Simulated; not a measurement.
# Se4Sn2Lu, a composed functional: a self-consistent calculation at fixed positions

Program: an electronic-structure code (development build), plane waves with its own PAW datasets. The cell is a known structure type with other elements put in, at an estimated volume. It was generated, and needn't be a real material.

## Input

Lengths are in Å, energies in eV and positions fractional. Keys for the starting density, mixing and convergence are left out.

```yaml
crystal:
  lattice:
    - [0.0, 5.782411, 0.0]
    - [5.782411, 0.0, 0.0]
    - [2.891205, 2.891205, -5.781398]
  atoms:
    - { symbol: Se, position: [0.35, 0.39, 0.74] }
    - { symbol: Se, position: [0.61, 0.09, 0.26] }
    - { symbol: Se, position: [0.91, 0.87, 0.74] }
    - { symbol: Se, position: [0.13, 0.65, 0.26] }
    - { symbol: Sn, position: [0.75, 0.25, 0.5] }
    - { symbol: Lu, position: [0.0, 0.0, 0.0] }
    - { symbol: Sn, position: [0.5, 0.5, 0.0] }
kpoints:
  mp_grid: { grid: [4, 4, 3], shift: [0.0, 0.0, 0.5] }
magnetization:
  spin_polarized: false
scf:
  occupations: { method: fermi_dirac }
  lower_state_search: "off"
hamiltonian:
  pseudopotentials: { kind: paw }
  xc: { exchange: slater, correlation: lda }
basis:
  ecutwfc: 420
```

## Result

- Free energy: -47787.8947 eV per cell, -6826.8421 eV per atom (its zero depends on the PAW datasets)
- Energy extrapolated to zero smearing: -47787.8381 eV per cell
- Valence electrons: 117
- k-points at the start of the run: 26
- Spin: not polarised

Electrons near each atom are the smooth valence density's integral over a sphere (radii in Å: Se 1.40, Sn 1.40, Lu 1.40). The spheres may overlap, only waves up to 11 Å⁻¹ are summed, and the values aren't ionic charges.

| Atom | Electrons |
|---|---|
| Se 1 | 15.18 |
| Se 2 | 15.18 |
| Se 3 | 15.18 |
| Se 4 | 15.18 |
| Sn 5 | 12.33 |
| Lu 6 | 23.35 |
| Sn 7 | 12.33 |

Long-wave Fourier components of the smooth valence density, as its integral over the cell times exp(-iG·r), in electrons:

| h k l | d, Å | Re | Im |
|---|---|---|---|
| 0 0 1 | 5.781 | 18.5 | 0.00 |
| 0 1 0 | 5.172 | 12.7 | -6.12 |
| 0 1 1 | 5.172 | 12.7 | 6.12 |
| 1 0 0 | 5.172 | 12.7 | 6.12 |
| 1 0 1 | 5.172 | 12.7 | -6.12 |
| 1 -1 0 | 4.089 | 19.3 | 0.00 |
| 1 1 1 | 4.089 | 19.3 | 0.00 |
| 1 1 0 | 3.338 | 35.9 | 45.7 |
| 1 1 2 | 3.338 | 35.9 | -45.7 |
| 1 -1 1 | 3.338 | 35.9 | 45.7 |
| 1 -1 -1 | 3.338 | 35.9 | -45.7 |
| 0 1 -1 | 3.207 | 7.13 | 12.1 |
| 1 0 -1 | 3.207 | 7.13 | -12.1 |
| 0 1 2 | 3.207 | 7.13 | -12.1 |

This state isn't known to be the ground state.
